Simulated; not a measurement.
# Mn4F2Te4, a composed functional: a self-consistent calculation at fixed positions

Program: an electronic-structure code (development build), plane waves with its own PAW datasets. The cell is a known structure type with other elements put in, at an estimated volume. It was generated, and needn't be a real material.

## Input

Lengths are in Å, energies in eV and positions fractional. Keys for the starting density, mixing and convergence are left out.

```yaml
crystal:
  lattice:
    - [1.8765206, 3.25022561, 0.0]
    - [-1.8765206, 3.25022561, 0.0]
    - [0.0, 0.0, 15.0563284]
  atoms:
    - { symbol: Mn, position: [0.0, 0.0, 0.1657] }
    - { symbol: Mn, position: [0.0, 0.0, 0.6657] }
    - { symbol: Mn, position: [0.0, 0.0, 0.3343] }
    - { symbol: Mn, position: [0.0, 0.0, 0.8343] }
    - { symbol: F, position: [0.33333, 0.33334, 0.25] }
    - { symbol: F, position: [0.66666, 0.66667, 0.75] }
    - { symbol: Te, position: [0.33333, 0.33334, 0.58704] }
    - { symbol: Te, position: [0.66666, 0.66667, 0.08704] }
    - { symbol: Te, position: [0.33333, 0.33334, 0.91296] }
    - { symbol: Te, position: [0.66667, 0.66667, 0.41296] }
kpoints:
  mp_grid: { grid: [6, 6, 2], shift: [0.0, 0.0, 0.5] }
magnetization:
  spin_polarized: false
scf:
  occupations: { method: fermi_dirac }
  lower_state_search: "off"
hamiltonian:
  pseudopotentials: { kind: paw }
  xc: { exchange: { rpbe: 0.2, slater: 0.8 }, correlation: pbe }
basis:
  ecutwfc: 420
```

## Result

- Free energy: -44151.4672 eV per cell, -4415.1467 eV per atom (its zero depends on the PAW datasets)
- Energy extrapolated to zero smearing: -44151.1272 eV per cell
- Valence electrons: 138
- k-points at the start of the run: 7
- Spin: not polarised

Electrons near each atom are the smooth valence density's integral over a sphere (radii in Å: Mn 1.40, F 0.96, Te 1.40). The spheres may overlap, only waves up to 11 Å⁻¹ are summed, and the values aren't ionic charges.

| Atom | Electrons |
|---|---|
| Mn 1 | 14.58 |
| Mn 2 | 14.58 |
| Mn 3 | 14.58 |
| Mn 4 | 14.58 |
| F 5 | 6.56 |
| F 6 | 6.56 |
| Te 7 | 14.26 |
| Te 8 | 14.26 |
| Te 9 | 14.26 |
| Te 10 | 14.26 |

Long-wave Fourier components of the smooth valence density, as its integral over the cell times exp(-iG·r), in electrons:

| h k l | d, Å | Re | Im |
|---|---|---|---|
| 0 0 2 | 7.528 | -14.3 | 0.00 |
| 0 0 4 | 3.764 | -38.5 | 0.00 |
| 0 1 0 | 3.250 | 17.9 | 0.00 |
| 1 0 0 | 3.250 | 17.9 | 0.00 |
| 1 1 0 | 3.250 | 17.9 | 0.00 |
| 0 1 1 | 3.177 | 8.11 | 0.00 |
| 0 1 -1 | 3.177 | -8.11 | 0.00 |
| 1 0 1 | 3.177 | 8.11 | 0.00 |
| 1 0 -1 | 3.177 | -8.11 | 0.00 |
| 1 1 1 | 3.177 | -8.11 | 0.00 |
| 1 1 -1 | 3.177 | 8.11 | 0.00 |
| 0 1 2 | 2.984 | -23.2 | 0.00 |
| 0 1 -2 | 2.984 | -23.2 | 0.00 |
| 1 0 2 | 2.984 | -23.2 | 0.00 |

This state isn't known to be the ground state.
